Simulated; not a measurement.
# Cd4Ni2Er2, a composed functional: a self-consistent calculation at fixed positions

Program: an electronic-structure code (development build), plane waves with its own PAW datasets. The cell is a known structure type with other elements put in, then strained and with its atoms displaced. It was generated, and needn't be a real material.

## Input

Lengths are in Å, energies in eV and positions fractional. Keys for the starting density, mixing and convergence are left out.

```yaml
crystal:
  lattice:
    - [3.471493, 5.260433, -0.026734]
    - [3.6205, -5.359645, 0.268222]
    - [-0.152134, 0.123721, -4.565704]
  atoms:
    - { symbol: Cd, position: [0.587039, 0.814935, 0.689557] }
    - { symbol: Cd, position: [0.384411, 0.202295, 0.279556] }
    - { symbol: Cd, position: [0.769947, 0.607977, 0.235803] }
    - { symbol: Cd, position: [0.188895, 0.367039, 0.772245] }
    - { symbol: Ni, position: [0.676769, 0.320563, 0.741052] }
    - { symbol: Ni, position: [0.326247, 0.648071, 0.23794] }
    - { symbol: Er, position: [0.175837, 0.898518, 0.778441] }
    - { symbol: Er, position: [0.884769, 0.158163, 0.282023] }
kpoints:
  mp_grid: { grid: [3, 3, 4], shift: [0.5, 0.0, 0.5] }
magnetization:
  spin_polarized: false
scf:
  occupations: { method: fermi_dirac }
  lower_state_search: "off"
hamiltonian:
  pseudopotentials: { kind: paw }
  xc: { exchange: slater, correlation: pbe }
basis:
  ecutwfc: 420
```

## Result

- Free energy: -67304.5680 eV per cell, -8413.0710 eV per atom (its zero depends on the PAW datasets)
- Energy extrapolated to zero smearing: -67303.9422 eV per cell
- Valence electrons: 160
- k-points at the start of the run: 18
- Spin: not polarised

Electrons near each atom are the smooth valence density's integral over a sphere (radii in Å: Cd 1.40, Ni 1.38, Er 1.40). The spheres may overlap, only waves up to 11 Å⁻¹ are summed, and the values aren't ionic charges.

| Atom | Electrons |
|---|---|
| Cd 1 | 18.84 |
| Cd 2 | 18.88 |
| Cd 3 | 18.74 |
| Cd 4 | 18.88 |
| Ni 5 | 17.28 |
| Ni 6 | 17.32 |
| Er 7 | 20.00 |
| Er 8 | 20.00 |

Long-wave Fourier components of the smooth valence density, as its integral over the cell times exp(-iG·r), in electrons:

| h k l | d, Å | Re | Im |
|---|---|---|---|
| 0 1 0 | 5.957 | -4.51 | -9.12 |
| 1 0 0 | 5.820 | -11.5 | -5.72 |
| 1 -1 0 | 5.303 | 3.04 | 4.20 |
| 0 0 1 | 4.553 | -5.53 | -0.91 |
| 0 1 -1 | 3.777 | -1.03 | -6.70 |
| 1 0 -1 | 3.630 | -3.54 | -6.45 |
| 1 -1 1 | 3.549 | 2.49 | -15.1 |
| 1 0 1 | 3.543 | 16.2 | -9.69 |
| 1 1 0 | 3.539 | 9.19 | -15.0 |
| 0 1 1 | 3.477 | -9.00 | 12.1 |
| 1 -1 -1 | 3.367 | -3.18 | 2.00 |
| 1 -2 0 | 3.195 | 3.49 | -3.62 |
| 2 -1 0 | 3.131 | 6.75 | 1.72 |
| 0 2 0 | 2.979 | -32.7 | 0.47 |

This state isn't known to be the ground state.
